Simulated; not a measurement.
# SmPd2Se2, r2SCAN: a self-consistent calculation at fixed positions

Program: an electronic-structure code (development build), plane waves with its own PAW datasets. The cell is a slab in vacuum. It was generated, and needn't be a real material.

## Input

Lengths are in Å, energies in eV and positions fractional. Keys for the starting density, mixing and convergence are left out.

```yaml
crystal:
  lattice:
    - [4.526867, 0.0, 0.0]
    - [2.247679, -8.771046, 0.0]
    - [0.0, 0.0, 14.603628]
  atoms:
    - { symbol: Sm, position: [0.911683, 0.193243, 0.094633] }
    - { symbol: Pd, position: [0.691728, 0.596999, 0.043598] }
    - { symbol: Pd, position: [0.115347, 0.790759, 0.148723] }
    - { symbol: Se, position: [0.254322, 0.496725, 0.123478] }
    - { symbol: Se, position: [0.552076, 0.901011, 0.066606] }
kpoints:
  mp_grid: { grid: [4, 2, 1], shift: [0.0, 0.0, 0.0] }
magnetization:
  spin_polarized: false
scf:
  occupations: { method: cold, width: 0.1251 }
  lower_state_search: standard
hamiltonian:
  pseudopotentials: { kind: paw }
  xc: r2scan
basis:
  ecutwfc: 500
```

## Result

- Free energy: -33180.6095 eV per cell, -6636.1219 eV per atom (its zero depends on the PAW datasets)
- Energy extrapolated to zero smearing: -33180.6339 eV per cell
- Valence electrons: 84
- k-points at the start of the run: 6
- Spin: not polarised

Electrons near each atom are the smooth valence density's integral over a sphere (radii in Å: Sm 1.40, Pd 1.40, Se 1.40). The spheres may overlap, only waves up to 11 Å⁻¹ are summed, and the values aren't ionic charges.

| Atom | Electrons |
|---|---|
| Sm 1 | 13.55 |
| Pd 2 | 17.03 |
| Pd 3 | 17.03 |
| Se 4 | 14.90 |
| Se 5 | 14.87 |

Long-wave Fourier components of the smooth valence density, as its integral over the cell times exp(-iG·r), in electrons:

| h k l | d, Å | Re | Im |
|---|---|---|---|
| 0 0 1 | 14.604 | 65.8 | -45.0 |
| 0 1 0 | 8.771 | -7.55 | 21.5 |
| 0 1 1 | 7.519 | 5.43 | 19.0 |
| 0 1 -1 | 7.519 | -17.9 | 12.7 |
| 0 0 2 | 7.302 | 24.8 | -63.5 |
| 0 1 2 | 5.612 | 10.8 | 8.58 |
| 0 1 -2 | 5.612 | -17.0 | -0.10 |
| 0 0 3 | 4.868 | -11.7 | -50.9 |
| 0 2 0 | 4.386 | 1.54 | -0.62 |
| 1 0 0 | 4.385 | 2.31 | 0.87 |
| 1 1 0 | 4.381 | 4.87 | -3.52 |
| 0 1 3 | 4.256 | 6.93 | 0.18 |
| 0 1 -3 | 4.256 | -7.20 | -5.59 |
| 0 2 1 | 4.200 | 7.06 | -0.51 |

This state isn't known to be the ground state.
